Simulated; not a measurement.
# I3NaNbO3, LDA: a self-consistent calculation at fixed positions

Program: an electronic-structure code (development build), plane waves with its own PAW datasets. The cell is a stack of two films. It was generated, and needn't be a real material.

## Input

Lengths are in Å, energies in eV and positions fractional. Keys for the starting density, mixing and convergence are left out.

```yaml
crystal:
  lattice:
    - [4.014788, 0.010998, 0.010068]
    - [-1.028017, -3.747965, 0.001986]
    - [0.035175, -0.017013, 14.041901]
  atoms:
    - { symbol: I, position: [0.306854, 0.638564, 0.109108] }
    - { symbol: I, position: [0.998068, 0.957675, 0.339802] }
    - { symbol: I, position: [0.679676, 0.303107, 0.56268] }
    - { symbol: Na, position: [0.740759, 0.801425, 0.907794] }
    - { symbol: Nb, position: [0.270218, 0.323112, 0.761358] }
    - { symbol: O, position: [0.235009, 0.307829, 0.906495] }
    - { symbol: O, position: [0.242137, 0.825128, 0.759335] }
    - { symbol: O, position: [0.748582, 0.328066, 0.765064] }
kpoints:
  mp_grid: { grid: [5, 5, 2], shift: [0.5, 0.5, 0.5] }
magnetization:
  spin_polarized: false
scf:
  occupations: { method: fermi_dirac }
  lower_state_search: "off"
hamiltonian:
  pseudopotentials: { kind: paw }
  xc: lda
basis:
  ecutwfc: 420
```

## Result

- Free energy: -29642.5795 eV per cell, -3705.3224 eV per atom (its zero depends on the PAW datasets)
- Energy extrapolated to zero smearing: -29642.4213 eV per cell
- Valence electrons: 91
- k-points at the start of the run: 25
- Spin: not polarised

Electrons near each atom are the smooth valence density's integral over a sphere (radii in Å: I 1.40, Na 1.40, Nb 1.40, O 0.95). The spheres may overlap, only waves up to 11 Å⁻¹ are summed, and the values aren't ionic charges.

| Atom | Electrons |
|---|---|
| I 1 | 14.88 |
| I 2 | 14.84 |
| I 3 | 14.93 |
| Na 4 | 8.27 |
| Nb 5 | 11.87 |
| O 6 | 5.49 |
| O 7 | 5.73 |
| O 8 | 5.67 |

Long-wave Fourier components of the smooth valence density, as its integral over the cell times exp(-iG·r), in electrons:

| h k l | d, Å | Re | Im |
|---|---|---|---|
| 0 0 1 | 14.042 | 2.81 | 14.3 |
| 0 0 2 | 7.021 | -9.53 | 4.33 |
| 0 0 3 | 4.681 | -4.90 | -7.76 |
| 1 0 0 | 3.869 | 1.84 | -6.32 |
| 0 1 0 | 3.745 | -3.25 | -4.07 |
| 1 0 1 | 3.735 | -8.98 | -27.2 |
| 1 0 -1 | 3.725 | -0.72 | -7.00 |
| 0 1 1 | 3.621 | 10.0 | 7.01 |
| 0 1 -1 | 3.616 | -26.4 | 25.8 |
| 0 0 4 | 3.510 | -9.37 | -21.1 |
| 1 0 2 | 3.396 | -12.4 | 30.3 |
| 1 0 -2 | 3.381 | -3.70 | -3.86 |
| 0 1 2 | 3.308 | -7.26 | 19.1 |
| 0 1 -2 | 3.301 | -2.56 | -18.2 |

This state isn't known to be the ground state.
